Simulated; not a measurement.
# Co4Nd2, PBE: a self-consistent calculation at fixed positions

Program: an electronic-structure code (development build), plane waves with its own PAW datasets. The cell is a known structure type with other elements put in, then strained and with its atoms displaced. It was generated, and needn't be a real material.

## Input

Lengths are in Å, energies in eV and positions fractional. Keys for the starting density, mixing and convergence are left out.

```yaml
crystal:
  lattice:
    - [-0.017657, 3.683169, 3.644298]
    - [3.6406, -0.004786, 3.631427]
    - [3.670536, 3.700233, -0.034722]
  atoms:
    - { symbol: Co, position: [0.625303, 0.626366, 0.60618] }
    - { symbol: Co, position: [0.144344, 0.640322, 0.573121] }
    - { symbol: Co, position: [0.664457, 0.633344, 0.072663] }
    - { symbol: Co, position: [0.649363, 0.094388, 0.63698] }
    - { symbol: Nd, position: [0.985165, 0.985766, 0.021415] }
    - { symbol: Nd, position: [0.273345, 0.215908, 0.251509] }
kpoints:
  mp_grid: { grid: [4, 4, 4], shift: [0.0, 0.5, 0.5] }
magnetization:
  spin_polarized: false
scf:
  occupations: { method: fermi_dirac }
  lower_state_search: "off"
hamiltonian:
  pseudopotentials: { kind: paw }
  xc: pbe
basis:
  ecutwfc: 420
```

## Result

- Free energy: -35164.4567 eV per cell, -5860.7428 eV per atom (its zero depends on the PAW datasets)
- Energy extrapolated to zero smearing: -35163.9593 eV per cell
- Valence electrons: 96
- k-points at the start of the run: 32
- Spin: not polarised

Electrons near each atom are the smooth valence density's integral over a sphere (radii in Å: Co 1.39, Nd 1.40). The spheres may overlap, only waves up to 11 Å⁻¹ are summed, and the values aren't ionic charges.

| Atom | Electrons |
|---|---|
| Co 1 | 16.66 |
| Co 2 | 16.65 |
| Co 3 | 16.67 |
| Co 4 | 16.69 |
| Nd 5 | 11.75 |
| Nd 6 | 11.74 |

Long-wave Fourier components of the smooth valence density, as its integral over the cell times exp(-iG·r), in electrons:

| h k l | d, Å | Re | Im |
|---|---|---|---|
| 0 0 1 | 4.271 | -11.7 | 9.46 |
| 1 0 0 | 4.244 | -9.43 | 14.7 |
| 0 1 0 | 4.224 | -5.85 | 16.0 |
| 1 1 1 | 4.217 | -11.9 | -10.7 |
| 1 0 1 | 3.694 | -5.38 | 1.07 |
| 0 1 1 | 3.664 | -0.56 | -2.24 |
| 1 1 0 | 3.655 | -1.90 | 1.23 |
| 0 1 -1 | 2.606 | 10.5 | -2.62 |
| 1 1 2 | 2.606 | 10.4 | -3.30 |
| 1 0 -1 | 2.605 | 13.3 | 9.59 |
| 1 -1 0 | 2.597 | 10.6 | 0.21 |
| 2 1 1 | 2.591 | 9.96 | -5.50 |
| 1 2 1 | 2.571 | 10.3 | -0.97 |
| 1 0 2 | 2.232 | 20.5 | 16.6 |

This state isn't known to be the ground state.
